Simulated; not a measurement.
# Cu2La, PBE: a self-consistent calculation at fixed positions

Program: an electronic-structure code (development build), plane waves with its own PAW datasets. The cell is strained, with displaced atoms. It was generated, and needn't be a real material.

## Input

Lengths are in Å, energies in eV and positions fractional. Keys for the starting density, mixing and convergence are left out.

```yaml
crystal:
  lattice:
    - [4.294265, 0.008905, 0.014795]
    - [-2.139421, 3.786796, -0.016726]
    - [0.01296, -0.009436, 3.831154]
  atoms:
    - { symbol: Cu, position: [0.350583, 0.655028, 0.495383] }
    - { symbol: Cu, position: [0.644192, 0.314119, 0.49271] }
    - { symbol: La, position: [0.99015, 0.995093, 0.998071] }
kpoints:
  mp_grid: { grid: [5, 5, 5], shift: [0.0, 0.5, 0.0] }
magnetization:
  spin_polarized: false
scf:
  occupations: { method: fermi_dirac }
  lower_state_search: "off"
hamiltonian:
  pseudopotentials: { kind: paw }
  xc: pbe
basis:
  ecutwfc: 420
```

## Result

- Free energy: -19501.0715 eV per cell, -6500.3572 eV per atom (its zero depends on the PAW datasets)
- Energy extrapolated to zero smearing: -19501.0345 eV per cell
- Valence electrons: 49
- k-points at the start of the run: 63
- Spin: not polarised

Electrons near each atom are the smooth valence density's integral over a sphere (radii in Å: Cu 1.40, La 1.40). The spheres may overlap, only waves up to 11 Å⁻¹ are summed, and the values aren't ionic charges.

| Atom | Electrons |
|---|---|
| Cu 1 | 18.56 |
| Cu 2 | 18.56 |
| La 3 | 8.26 |

Long-wave Fourier components of the smooth valence density, as its integral over the cell times exp(-iG·r), in electrons:

| h k l | d, Å | Re | Im |
|---|---|---|---|
| 0 0 1 | 3.831 | -26.4 | -1.13 |
| 0 1 0 | 3.791 | -9.63 | -1.31 |
| 1 0 0 | 3.743 | -13.7 | 0.03 |
| 1 -1 0 | 3.730 | -7.49 | 1.22 |
| 0 1 -1 | 2.701 | 16.7 | 0.86 |
| 0 1 1 | 2.688 | 16.1 | 1.88 |
| 1 -1 1 | 2.684 | 14.3 | -0.34 |
| 1 0 1 | 2.682 | 20.0 | 1.14 |
| 1 0 -1 | 2.673 | 19.6 | -0.19 |
| 1 -1 -1 | 2.661 | 14.5 | -1.29 |
| 1 1 0 | 2.182 | 25.7 | 2.88 |
| 1 -2 0 | 2.174 | 25.5 | -4.24 |
| 2 -1 0 | 2.147 | 25.0 | -1.33 |
| 0 0 2 | 1.915 | 23.0 | 1.67 |

This state isn't known to be the ground state.
